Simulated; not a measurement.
# I6Cd2Pb2, PBE: a self-consistent calculation at fixed positions

Program: an electronic-structure code (development build), plane waves with its own PAW datasets. The cell is a known structure type with other elements put in, at an estimated volume. It was generated, and needn't be a real material.

## Input

Lengths are in Å, energies in eV and positions fractional. Keys for the starting density, mixing and convergence are left out.

```yaml
crystal:
  lattice:
    - [4.575828, 0.0, 0.0]
    - [2.287914, -7.363373, 0.0]
    - [0.0, 0.0, -11.73094]
  atoms:
    - { symbol: I, position: [0.9224, 0.1552, 0.75] }
    - { symbol: I, position: [0.0776, 0.8448, 0.25] }
    - { symbol: Cd, position: [0.2489, 0.5022, 0.75] }
    - { symbol: Cd, position: [0.7511, 0.4978, 0.25] }
    - { symbol: I, position: [0.6436, 0.7128, 0.9435] }
    - { symbol: I, position: [0.3564, 0.2872, 0.4435] }
    - { symbol: I, position: [0.3564, 0.2872, 0.0565] }
    - { symbol: I, position: [0.6436, 0.7128, 0.5565] }
    - { symbol: Pb, position: [0.0, 0.0, 0.0] }
    - { symbol: Pb, position: [0.0, 0.0, 0.5] }
kpoints:
  mp_grid: { grid: [4, 3, 2], shift: [0.5, 0.5, 0.5] }
magnetization:
  spin_polarized: false
scf:
  occupations: { method: fermi_dirac }
  lower_state_search: "off"
hamiltonian:
  pseudopotentials: { kind: paw }
  xc: pbe
basis:
  ecutwfc: 420
```

## Result

- Free energy: -85402.9061 eV per cell, -8540.2906 eV per atom (its zero depends on the PAW datasets)
- Energy extrapolated to zero smearing: -85402.7985 eV per cell
- Valence electrons: 170
- k-points at the start of the run: 6
- Spin: not polarised

Electrons near each atom are the smooth valence density's integral over a sphere (radii in Å: I 1.40, Cd 1.40, Pb 1.40). The spheres may overlap, only waves up to 11 Å⁻¹ are summed, and the values aren't ionic charges.

| Atom | Electrons |
|---|---|
| I 1 | 15.08 |
| I 2 | 15.08 |
| Cd 3 | 18.47 |
| Cd 4 | 18.47 |
| I 5 | 15.06 |
| I 6 | 15.06 |
| I 7 | 15.06 |
| I 8 | 15.06 |
| Pb 9 | 11.85 |
| Pb 10 | 11.85 |

Long-wave Fourier components of the smooth valence density, as its integral over the cell times exp(-iG·r), in electrons:

| h k l | d, Å | Re | Im |
|---|---|---|---|
| 0 1 0 | 7.363 | -9.39 | 0.00 |
| 0 1 1 | 6.237 | 3.98 | 0.00 |
| 0 1 -1 | 6.237 | -3.98 | 0.00 |
| 0 0 2 | 5.865 | 2.51 | 0.00 |
| 0 1 2 | 4.588 | 29.1 | 0.00 |
| 0 1 -2 | 4.588 | 29.1 | 0.00 |
| 1 0 0 | 4.370 | 10.7 | 0.00 |
| 1 1 0 | 4.370 | 10.7 | 0.00 |
| 1 0 1 | 4.095 | 6.11 | 0.00 |
| 1 0 -1 | 4.095 | -6.11 | 0.00 |
| 1 1 1 | 4.095 | -6.11 | 0.00 |
| 1 1 -1 | 4.095 | 6.11 | 0.00 |
| 0 2 0 | 3.682 | -2.99 | 0.00 |
| 0 2 1 | 3.513 | 29.2 | 0.00 |

This state isn't known to be the ground state.
